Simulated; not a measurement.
# Yb2P2O8Se, PBE +U: a self-consistent calculation at fixed positions

Program: an electronic-structure code (development build), plane waves with its own PAW datasets. The cell is a crystal's, with a point defect. It was generated, and needn't be a real material.

## Input

Lengths are in Å, energies in eV and positions fractional. Keys for the starting density, mixing and convergence are left out.

```yaml
crystal:
  lattice:
    - [-3.588425, 3.523104, 3.061486]
    - [3.616966, -3.534605, 3.107205]
    - [3.667904, 3.614084, -3.074618]
  atoms:
    - { symbol: Yb, position: [0.895178, 0.164481, 0.799914] }
    - { symbol: Yb, position: [0.11773, 0.894916, 0.287742] }
    - { symbol: P, position: [0.644429, 0.374556, 0.257414] }
    - { symbol: P, position: [0.379428, 0.633232, 0.768735] }
    - { symbol: O, position: [0.25212, 0.211633, 0.043761] }
    - { symbol: O, position: [0.216739, 0.636281, 0.946961] }
    - { symbol: O, position: [0.633764, 0.233391, 0.436512] }
    - { symbol: O, position: [0.221527, 0.291127, 0.564783] }
    - { symbol: O, position: [0.688511, 0.762303, 0.908164] }
    - { symbol: O, position: [0.809478, 0.695647, 0.414683] }
    - { symbol: O, position: [0.381831, 0.814789, 0.571408] }
    - { symbol: O, position: [0.755905, 0.338805, 0.075929] }
    - { symbol: Se, position: [0.501645, 0.703143, 0.162203] }
kpoints:
  mp_grid: { grid: [4, 4, 4], shift: [0.5, 0.0, 0.5] }
magnetization:
  spin_polarized: false
scf:
  occupations: { method: gaussian, width: 0.0152 }
hamiltonian:
  pseudopotentials: { kind: paw }
  xc: pbe
  hubbard:
    projectors: all-electron-ortho-atomic
    sites: [{ species: Yb, l: f, u_eff: 4.92 }]
basis:
  ecutwfc: 420
```

## Result

- Free energy: -39108.1077 eV per cell, -3008.3160 eV per atom (its zero depends on the PAW datasets)
- Energy extrapolated to zero smearing: -39108.1070 eV per cell
- Valence electrons: 122
- k-points at the start of the run: 32
- Spin: not polarised

Electrons near each atom are the smooth valence density's integral over a sphere (radii in Å: Yb 1.40, P 1.39, O 0.95, Se 1.40). The spheres may overlap, only waves up to 11 Å⁻¹ are summed, and the values aren't ionic charges.

| Atom | Electrons |
|---|---|
| Yb 1 | 22.36 |
| Yb 2 | 22.33 |
| P 3 | 9.41 |
| P 4 | 8.51 |
| O 5 | 5.68 |
| O 6 | 6.12 |
| O 7 | 5.89 |
| O 8 | 5.74 |
| O 9 | 5.98 |
| O 10 | 5.99 |
| O 11 | 5.67 |
| O 12 | 6.02 |
| Se 13 | 16.59 |

Eigenvalues of the Hubbard occupation matrices (for one spin):

- Yb 1 4f: 0.94 0.98 0.99 1.00 1.00 1.00 1.00
- Yb 2 4f: 0.94 0.98 0.99 0.99 1.00 1.00 1.00

Long-wave Fourier components of the smooth valence density, as its integral over the cell times exp(-iG·r), in electrons:

| h k l | d, Å | Re | Im |
|---|---|---|---|
| 0 0 1 | 5.154 | 8.89 | -11.7 |
| 1 -1 0 | 5.042 | 5.06 | 11.8 |
| 0 1 0 | 4.729 | 13.0 | 6.67 |
| 1 0 -1 | 4.686 | 10.5 | -4.12 |
| 0 1 -1 | 4.676 | -34.1 | -0.10 |
| 1 0 0 | 4.658 | 7.85 | -0.97 |
| 1 -1 -1 | 3.642 | 38.8 | 25.2 |
| 1 -1 1 | 3.568 | -35.2 | 11.7 |
| 1 1 -1 | 3.084 | 7.89 | -1.86 |
| 0 1 1 | 2.899 | 18.2 | -2.08 |
| 1 0 -2 | 2.884 | -5.43 | -24.2 |
| 1 0 1 | 2.864 | -12.9 | 12.6 |
| 1 -2 0 | 2.863 | -3.89 | -12.4 |
| 0 1 -2 | 2.862 | -18.3 | -16.5 |

This state isn't known to be the ground state.
